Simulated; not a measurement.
# HfLi2F6, r2SCAN: a self-consistent calculation at fixed positions

Program: an electronic-structure code (development build), plane waves with its own PAW datasets. The cell is disordered. It was generated, and needn't be a real material.

## Input

Lengths are in Å, energies in eV and positions fractional. Keys for the starting density, mixing and convergence are left out.

```yaml
crystal:
  lattice:
    - [5.046047, -0.423898, -0.116513]
    - [-0.842842, 4.594269, -0.034796]
    - [0.371001, -0.294812, 4.553023]
  atoms:
    - { symbol: Hf, position: [0.270922, 0.498702, 0.37426] }
    - { symbol: Li, position: [0.911673, 0.214471, 0.865428] }
    - { symbol: Li, position: [0.832761, 0.714616, 0.114868] }
    - { symbol: F, position: [0.607631, 0.229043, 0.545705] }
    - { symbol: F, position: [0.723983, 0.609394, 0.632302] }
    - { symbol: F, position: [0.016917, 0.891246, 0.534025] }
    - { symbol: F, position: [0.301773, 0.812499, 0.883604] }
    - { symbol: F, position: [0.461009, 0.189025, 0.906006] }
    - { symbol: F, position: [0.558309, 0.016827, 0.184573] }
kpoints:
  mp_grid: { grid: [4, 4, 4], shift: [0.5, 0.5, 0.5] }
magnetization:
  spin_polarized: false
scf:
  occupations: { method: cold, width: 0.0902 }
  lower_state_search: "off"
hamiltonian:
  pseudopotentials: { kind: paw }
  xc: r2scan
basis:
  ecutwfc: 500
```

## Result

- Free energy: -20990.5978 eV per cell, -2332.2886 eV per atom (its zero depends on the PAW datasets)
- Energy extrapolated to zero smearing: -20990.5978 eV per cell
- Valence electrons: 74
- k-points at the start of the run: 32
- Spin: not polarised

Electrons near each atom are the smooth valence density's integral over a sphere (radii in Å: Hf 1.40, Li 1.40, F 0.96). The spheres may overlap, only waves up to 11 Å⁻¹ are summed, and the values aren't ionic charges.

| Atom | Electrons |
|---|---|
| Hf 1 | 23.28 |
| Li 2 | 2.64 |
| Li 3 | 2.60 |
| F 4 | 6.68 |
| F 5 | 6.72 |
| F 6 | 6.69 |
| F 7 | 6.67 |
| F 8 | 6.70 |
| F 9 | 6.69 |

Long-wave Fourier components of the smooth valence density, as its integral over the cell times exp(-iG·r), in electrons:

| h k l | d, Å | Re | Im |
|---|---|---|---|
| 1 0 0 | 4.884 | -13.7 | -13.8 |
| 0 0 1 | 4.557 | -15.6 | -4.91 |
| 0 1 0 | 4.497 | -8.99 | 0.99 |
| 1 -1 0 | 3.838 | -4.72 | 2.80 |
| 1 0 1 | 3.405 | -16.7 | 5.64 |
| 0 1 -1 | 3.321 | 16.8 | -9.88 |
| 1 0 -1 | 3.263 | 5.88 | 1.43 |
| 0 1 1 | 3.092 | 15.0 | 7.45 |
| 1 -1 1 | 3.082 | 8.68 | -5.62 |
| 1 1 0 | 2.950 | 2.42 | 22.3 |
| 1 -1 -1 | 2.808 | -28.6 | -6.34 |
| 1 1 -1 | 2.501 | -23.2 | -18.2 |
| 1 1 1 | 2.453 | 7.23 | -7.41 |
| 2 0 0 | 2.442 | -9.36 | 1.33 |

This state isn't known to be the ground state.
